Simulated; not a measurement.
# IrHo, r2SCAN +U: a self-consistent calculation at fixed positions

Program: an electronic-structure code (development build), plane waves with its own PAW datasets. The cell matches entry 2310186 of the Crystallography Open Database, at 1.014 times its volume per atom.

## Input

Lengths are in Å, energies in eV and positions fractional. Keys for the starting density, mixing and convergence are left out.

```yaml
crystal:
  lattice:
    - [3.398977, 0.0, 0.0]
    - [0.0, 3.398977, 0.0]
    - [0.0, 0.0, 3.398977]
  atoms:
    - { symbol: Ir, position: [0.5, 0.5, 0.5], spin: 1.0 }
    - { symbol: Ho, position: [0.0, 0.0, 0.0], spin: 4.0 }
kpoints:
  mp_grid: { grid: [5, 5, 5], shift: [0.5, 0.5, 0.5] }
magnetization:
  spin_polarized: true
scf:
  occupations: { method: methfessel_paxton, width: 0.0784 }
  lower_state_search: full
hamiltonian:
  pseudopotentials: { kind: paw }
  xc: r2scan
  hubbard:
    projectors: all-electron-ortho-atomic
    sites: [{ species: Ho, l: f, u_eff: 4.45 }]
basis:
  ecutwfc: 500
```

## Result

- Free energy: -23282.1708 eV per cell, -11641.0854 eV per atom (its zero depends on the PAW datasets)
- Energy extrapolated to zero smearing: -23282.1708 eV per cell
- Valence electrons: 38
- k-points at the start of the run: 63 (the crystal's symmetry wasn't imposed)
- Spin: collinear
- Total spin moment of the cell: about 3.8 μB

Electrons near each atom are the smooth valence density's integral over a sphere (radii in Å: Ir 1.40, Ho 1.40). The spheres may overlap, only waves up to 11 Å⁻¹ are summed, and the values aren't ionic charges. The spin moments are the program's own, from other spheres that don't overlap.

| Atom | Electrons | Spin moment, μB |
|---|---|---|
| Ir 1 | 15.97 | -0.71 |
| Ho 2 | 18.96 | 4.18 |

Eigenvalues of the Hubbard occupation matrices (spin up; spin down):

- Ho 2 4f: 1.00 1.00 1.00 1.00 1.00 1.00 1.00; 0.01 0.01 0.01 0.01 1.00 1.00 1.00

Long-wave Fourier components of the smooth valence density, as its integral over the cell times exp(-iG·r), in electrons:

| h k l | d, Å | Re | Im |
|---|---|---|---|
| 0 0 1 | 3.399 | 3.33 | 0.00 |
| 0 1 0 | 3.399 | 3.33 | 0.00 |
| 1 0 0 | 3.399 | 3.33 | 0.00 |
| 0 1 1 | 2.403 | 18.8 | 0.00 |
| 0 1 -1 | 2.403 | 18.9 | 0.00 |
| 1 0 1 | 2.403 | 18.8 | 0.00 |
| 1 0 -1 | 2.403 | 18.9 | 0.00 |
| 1 1 0 | 2.403 | 18.9 | 0.00 |
| 1 -1 0 | 2.403 | 18.8 | 0.00 |
| 1 1 1 | 1.962 | 3.62 | 0.00 |
| 1 1 -1 | 1.962 | 3.63 | 0.00 |
| 1 -1 1 | 1.962 | 3.62 | 0.00 |
| 1 -1 -1 | 1.962 | 3.62 | 0.00 |
| 0 0 2 | 1.700 | 11.3 | 0.00 |

This state isn't known to be the ground state. An open f shell has many self-consistent states, and a run often ends in a higher one.
